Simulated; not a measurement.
# Tl2O7Mo4, r2SCAN: a self-consistent calculation at fixed positions

Program: an electronic-structure code (development build), plane waves with its own PAW datasets. The cell is a crystal's, with a point defect. It was generated, and needn't be a real material.

## Input

Lengths are in Å, energies in eV and positions fractional. Keys for the starting density, mixing and convergence are left out.

```yaml
crystal:
  lattice:
    - [0.003405, 4.561367, 4.588428]
    - [4.539645, 0.026129, 4.565705]
    - [4.543116, 4.542115, 0.022658]
  atoms:
    - { symbol: Tl, position: [0.988451, 0.002658, 0.004172] }
    - { symbol: Tl, position: [0.243966, 0.283211, 0.282032] }
    - { symbol: O, position: [0.37392, 0.917087, 0.89057] }
    - { symbol: O, position: [0.37931, 0.320552, 0.906123] }
    - { symbol: O, position: [0.818188, 0.418879, 0.891033] }
    - { symbol: O, position: [0.825066, 0.342172, 0.41526] }
    - { symbol: O, position: [0.859058, 0.838805, 0.852838] }
    - { symbol: O, position: [0.394144, 0.847909, 0.373429] }
    - { symbol: O, position: [0.840674, 0.846544, 0.415259] }
    - { symbol: Mo, position: [0.60813, 0.614334, 0.628473] }
    - { symbol: Mo, position: [0.181403, 0.634402, 0.559342] }
    - { symbol: Mo, position: [0.614107, 0.59995, 0.175446] }
    - { symbol: Mo, position: [0.648928, 0.152802, 0.61525] }
kpoints:
  mp_grid: { grid: [4, 4, 4], shift: [0.5, 0.5, 0.5] }
magnetization:
  spin_polarized: false
scf:
  occupations: { method: fermi_dirac, width: 0.0916 }
  lower_state_search: "off"
hamiltonian:
  pseudopotentials: { kind: paw }
  xc: r2scan
basis:
  ecutwfc: 500
```

## Result

- Free energy: -46759.2116 eV per cell, -3596.8624 eV per atom (its zero depends on the PAW datasets)
- Energy extrapolated to zero smearing: -46759.0950 eV per cell
- Valence electrons: 124
- k-points at the start of the run: 32
- Spin: not polarised

Electrons near each atom are the smooth valence density's integral over a sphere (radii in Å: Tl 1.40, O 0.95, Mo 1.40). The spheres may overlap, only waves up to 11 Å⁻¹ are summed, and the values aren't ionic charges.

| Atom | Electrons |
|---|---|
| Tl 1 | 11.44 |
| Tl 2 | 11.42 |
| O 3 | 5.63 |
| O 4 | 5.65 |
| O 5 | 5.66 |
| O 6 | 6.01 |
| O 7 | 5.64 |
| O 8 | 5.79 |
| O 9 | 5.67 |
| Mo 10 | 12.52 |
| Mo 11 | 12.51 |
| Mo 12 | 12.70 |
| Mo 13 | 13.33 |

Long-wave Fourier components of the smooth valence density, as its integral over the cell times exp(-iG·r), in electrons:

| h k l | d, Å | Re | Im |
|---|---|---|---|
| 1 1 1 | 5.272 | -13.3 | -2.59 |
| 1 0 0 | 5.266 | -9.61 | 11.1 |
| 0 0 1 | 5.237 | -10.1 | 4.13 |
| 0 1 0 | 5.231 | -6.63 | 7.01 |
| 1 1 0 | 4.566 | 8.44 | -4.02 |
| 0 1 1 | 4.540 | 7.54 | -1.49 |
| 1 0 1 | 4.538 | -1.38 | -3.54 |
| 2 1 1 | 3.235 | 20.4 | -4.35 |
| 1 0 -1 | 3.219 | 13.6 | -0.22 |
| 1 2 1 | 3.219 | 18.4 | -1.96 |
| 1 1 2 | 3.212 | 18.2 | -4.19 |
| 1 -1 0 | 3.207 | 11.4 | -1.00 |
| 0 1 -1 | 3.203 | 11.3 | -7.40 |
| 2 2 1 | 2.758 | 2.87 | -17.7 |

This state isn't known to be the ground state.
